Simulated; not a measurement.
# Pt2Fe2S4, PBE0: a self-consistent calculation at fixed positions

Program: an electronic-structure code (development build), plane waves with its own PAW datasets. The cell is a known structure type with other elements put in, then strained and with its atoms displaced. It was generated, and needn't be a real material.

## Input

Lengths are in Å, energies in eV and positions fractional. Keys for the starting density, mixing and convergence are left out.

```yaml
crystal:
  lattice:
    - [-0.001529, 5.040927, -0.110188]
    - [5.520222, -2.522143, 0.080221]
    - [2.565718, 2.646015, -5.935636]
  atoms:
    - { symbol: Pt, position: [0.053408, 0.72303, 0.656239] }
    - { symbol: Pt, position: [0.969519, 0.301252, 0.370461] }
    - { symbol: Fe, position: [0.229003, 0.978966, 0.02246] }
    - { symbol: Fe, position: [0.795459, 0.028577, 0.991935] }
    - { symbol: S, position: [0.20721, 0.199507, 0.697149] }
    - { symbol: S, position: [0.694625, 0.728577, 0.334322] }
    - { symbol: S, position: [0.418129, 0.729907, 0.918323] }
    - { symbol: S, position: [0.633706, 0.314729, 0.054515] }
kpoints:
  mp_grid: { grid: [3, 2, 2], shift: [0, 0, 0] }
magnetization:
  spin_polarized: false
scf:
  occupations: { method: fermi_dirac }
hamiltonian:
  pseudopotentials: { kind: paw }
  xc: pbe0
basis:
  ecutwfc: 420
```

## Result

The hybrid ran on the mesh above. Its free energy and density were then corrected to a 5×4×3 mesh, by adding the change that a PBE run showed between the two meshes.

- Free energy: -37605.2272 eV per cell, -4700.6534 eV per atom (its zero depends on the PAW datasets)
- Valence electrons: 92
- k-points at the start of the run: 8
- Spin: not polarised

Electrons near each atom are the smooth valence density's integral over a sphere (radii in Å: Pt 1.40, Fe 1.40, S 1.32). The spheres may overlap, only waves up to 11 Å⁻¹ are summed, and the values aren't ionic charges.

| Atom | Electrons |
|---|---|
| Pt 1 | 16.56 |
| Pt 2 | 16.51 |
| Fe 3 | 15.86 |
| Fe 4 | 16.32 |
| S 5 | 5.45 |
| S 6 | 5.12 |
| S 7 | 5.22 |
| S 8 | 5.20 |

Long-wave Fourier components of the smooth valence density, as its integral over the cell times exp(-iG·r), in electrons:

| h k l | d, Å | Re | Im |
|---|---|---|---|
| 0 0 1 | 5.888 | 14.0 | 1.41 |
| 0 1 0 | 5.068 | 18.8 | 0.44 |
| 0 1 1 | 4.925 | 11.9 | 2.22 |
| 1 0 1 | 4.520 | -4.42 | 3.20 |
| 1 -1 0 | 4.451 | -7.52 | 0.68 |
| 1 -1 1 | 4.054 | 17.6 | -2.31 |
| 1 0 0 | 3.918 | 25.0 | -1.34 |
| 1 0 2 | 3.325 | -15.0 | 2.18 |
| 0 1 -1 | 3.256 | 40.0 | -1.38 |
| 1 -1 -1 | 3.197 | -8.05 | -1.33 |
| 0 1 2 | 3.143 | 35.9 | -8.42 |
| 1 -2 0 | 2.966 | -12.0 | -0.72 |
| 1 1 1 | 2.950 | -3.71 | 3.03 |
| 0 0 2 | 2.944 | 17.2 | 0.13 |

This state isn't known to be the ground state.
